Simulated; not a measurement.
# S4Br4Fe, PBE: a self-consistent calculation at fixed positions

Program: an electronic-structure code (development build), plane waves with its own PAW datasets. The cell is a crystal's, with a point defect. It was generated, and needn't be a real material.

## Input

Lengths are in Å, energies in eV and positions fractional. Keys for the starting density, mixing and convergence are left out.

```yaml
crystal:
  lattice:
    - [-2.910362, 6.042476, 3.298145]
    - [2.805543, -2.988194, 6.425382]
    - [2.98466, 3.080172, -0.04357]
  atoms:
    - { symbol: S, position: [0.990868, 0.993269, 0.001296] }
    - { symbol: S, position: [0.98084, 0.523977, 0.522305] }
    - { symbol: S, position: [0.49762, 0.750032, 0.740828] }
    - { symbol: S, position: [0.510072, 0.243237, 0.233893] }
    - { symbol: Br, position: [0.23081, 0.353595, 0.879646] }
    - { symbol: Br, position: [0.260863, 0.87673, 0.358223] }
    - { symbol: Br, position: [0.744497, 0.130705, 0.629355] }
    - { symbol: Br, position: [0.764583, 0.642246, 0.08676] }
    - { symbol: Fe, position: [0.187135, 0.217074, 0.389172] }
kpoints:
  mp_grid: { grid: [3, 3, 5], shift: [0.0, 0.0, 0.5] }
magnetization:
  spin_polarized: false
scf:
  occupations: { method: fermi_dirac }
  lower_state_search: "off"
hamiltonian:
  pseudopotentials: { kind: paw }
  xc: pbe
basis:
  ecutwfc: 420
```

## Result

- Free energy: -19214.9335 eV per cell, -2134.9926 eV per atom (its zero depends on the PAW datasets)
- Energy extrapolated to zero smearing: -19214.7349 eV per cell
- Valence electrons: 68
- k-points at the start of the run: 23
- Spin: not polarised

Electrons near each atom are the smooth valence density's integral over a sphere (radii in Å: S 1.32, Br 1.40, Fe 1.40). The spheres may overlap, only waves up to 11 Å⁻¹ are summed, and the values aren't ionic charges.

| Atom | Electrons |
|---|---|
| S 1 | 4.86 |
| S 2 | 4.88 |
| S 3 | 4.82 |
| S 4 | 4.98 |
| Br 5 | 6.05 |
| Br 6 | 5.82 |
| Br 7 | 5.80 |
| Br 8 | 5.77 |
| Fe 9 | 15.46 |

Long-wave Fourier components of the smooth valence density, as its integral over the cell times exp(-iG·r), in electrons:

| h k l | d, Å | Re | Im |
|---|---|---|---|
| 0 1 0 | 7.591 | 4.33 | -13.9 |
| 1 0 0 | 7.094 | 6.27 | -12.5 |
| 1 -1 0 | 5.409 | 13.1 | 1.48 |
| 1 1 0 | 4.983 | -13.0 | -7.73 |
| 1 0 1 | 4.122 | -11.8 | 6.79 |
| 0 0 1 | 4.085 | -8.70 | -7.33 |
| 0 2 0 | 3.796 | -13.8 | -6.08 |
| 1 -1 1 | 3.709 | -6.91 | -9.35 |
| 0 1 -1 | 3.608 | 4.64 | 11.8 |
| 0 1 1 | 3.586 | -9.37 | 6.17 |
| 2 0 0 | 3.547 | -10.1 | -7.89 |
| 1 1 1 | 3.541 | 1.89 | 11.2 |
| 1 -2 0 | 3.467 | -1.41 | 12.9 |
| 2 -1 0 | 3.319 | 8.15 | -10.9 |

This state isn't known to be the ground state.
